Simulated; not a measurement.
# HoSn3, PBE: a self-consistent calculation at fixed positions

Program: an electronic-structure code (development build), plane waves with its own PAW datasets. The cell is a slab in vacuum. It was generated, and needn't be a real material.

## Input

Lengths are in Å, energies in eV and positions fractional. Keys for the starting density, mixing and convergence are left out.

```yaml
crystal:
  lattice:
    - [4.596226, 0.0, 0.0]
    - [0.002046, 4.599459, 0.0]
    - [0.0, 0.0, 15.308677]
  atoms:
    - { symbol: Ho, position: [0.913149, 0.00499, 0.060035] }
    - { symbol: Sn, position: [0.532181, 0.011009, 0.206834] }
    - { symbol: Sn, position: [0.044358, 0.547754, 0.217122] }
    - { symbol: Sn, position: [0.471382, 0.450215, 0.080754] }
kpoints:
  mp_grid: { grid: [4, 4, 1], shift: [0.5, 0.5, 0.0] }
magnetization:
  spin_polarized: false
scf:
  occupations: { method: fermi_dirac }
  lower_state_search: "off"
hamiltonian:
  pseudopotentials: { kind: paw }
  xc: pbe
basis:
  ecutwfc: 420
```

## Result

- Free energy: -29389.2439 eV per cell, -7347.3110 eV per atom (its zero depends on the PAW datasets)
- Energy extrapolated to zero smearing: -29388.8876 eV per cell
- Valence electrons: 63
- k-points at the start of the run: 8
- Spin: not polarised

Electrons near each atom are the smooth valence density's integral over a sphere (radii in Å: Ho 1.40, Sn 1.40). The spheres may overlap, only waves up to 11 Å⁻¹ are summed, and the values aren't ionic charges.

| Atom | Electrons |
|---|---|
| Ho 1 | 19.00 |
| Sn 2 | 12.28 |
| Sn 3 | 12.18 |
| Sn 4 | 12.37 |

Long-wave Fourier components of the smooth valence density, as its integral over the cell times exp(-iG·r), in electrons:

| h k l | d, Å | Re | Im |
|---|---|---|---|
| 0 0 1 | 15.309 | 37.4 | -40.8 |
| 0 0 2 | 7.654 | -1.72 | -35.6 |
| 0 0 3 | 5.103 | -6.76 | -10.4 |
| 0 1 0 | 4.599 | 6.98 | -1.47 |
| 1 0 0 | 4.596 | 3.47 | 6.03 |
| 0 1 1 | 4.405 | 7.83 | -4.55 |
| 0 1 -1 | 4.405 | 6.69 | -1.29 |
| 1 0 1 | 4.402 | 4.77 | 6.13 |
| 1 0 -1 | 4.402 | 1.76 | 6.56 |
| 0 1 2 | 3.942 | 4.44 | -8.35 |
| 0 1 -2 | 3.942 | 8.65 | 0.12 |
| 1 0 2 | 3.940 | 8.29 | 5.98 |
| 1 0 -2 | 3.940 | -0.07 | 5.68 |
| 0 0 4 | 3.827 | 7.66 | -8.80 |

This state isn't known to be the ground state.
